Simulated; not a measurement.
# Ta2P2, r2SCAN: a self-consistent calculation at fixed positions

Program: an electronic-structure code (development build), plane waves with its own PAW datasets. The cell matches entry 9008974 of the Crystallography Open Database, at 0.991 times its volume per atom.

## Input

Lengths are in Å, energies in eV and positions fractional. Keys for the starting density, mixing and convergence are left out.

```yaml
crystal:
  lattice:
    - [0.0, 3.320238, 0.0]
    - [3.320238, 0.0, 0.0]
    - [1.660119, 1.660119, -5.678306]
  atoms:
    - { symbol: Ta, position: [0.0, 0.0, 0.0] }
    - { symbol: Ta, position: [0.75, 0.25, 0.5] }
    - { symbol: P, position: [0.5, 0.5, 0.0] }
    - { symbol: P, position: [0.25, 0.75, 0.5] }
kpoints:
  mp_grid: { grid: [6, 6, 3], shift: [0.5, 0.5, 0.0] }
magnetization:
  spin_polarized: false
scf:
  occupations: { method: gaussian, width: 0.1632 }
  lower_state_search: "off"
hamiltonian:
  pseudopotentials: { kind: paw }
  xc: r2scan
basis:
  ecutwfc: 500
```

## Result

- Free energy: -21407.2141 eV per cell, -5351.8035 eV per atom (its zero depends on the PAW datasets)
- Energy extrapolated to zero smearing: -21407.1967 eV per cell
- Valence electrons: 36
- k-points at the start of the run: 33
- Spin: not polarised

Electrons near each atom are the smooth valence density's integral over a sphere (radii in Å: Ta 1.40, P 1.39). The spheres may overlap, only waves up to 11 Å⁻¹ are summed, and the values aren't ionic charges.

| Atom | Electrons |
|---|---|
| Ta 1 | 11.58 |
| Ta 2 | 11.58 |
| P 3 | 5.29 |
| P 4 | 5.29 |

Long-wave Fourier components of the smooth valence density, as the integral over the cell of the density times exp(-iG·r), in electrons:

| h k l | d, Å | Re | Im |
|---|---|---|---|
| 0 1 0 | 3.187 | 5.03 | -5.03 |
| 0 1 1 | 3.187 | 5.03 | 5.03 |
| 1 0 0 | 3.187 | 5.03 | 5.03 |
| 1 0 1 | 3.187 | 5.03 | -5.03 |
| 0 0 2 | 2.839 | 15.6 | 0.00 |
| 0 1 2 | 2.496 | 4.01 | -4.01 |
| 0 1 -1 | 2.496 | 4.01 | 4.01 |
| 1 0 2 | 2.496 | 4.01 | 4.01 |
| 1 0 -1 | 2.496 | 4.01 | -4.01 |
| 1 1 0 | 2.170 | 9.14 | 0.00 |
| 1 1 2 | 2.170 | 9.15 | 0.00 |
| 1 -1 1 | 2.170 | 9.14 | 0.00 |
| 1 -1 -1 | 2.170 | 9.14 | 0.00 |
| 0 1 3 | 1.875 | 2.80 | 2.80 |

This state isn't known to be the ground state.
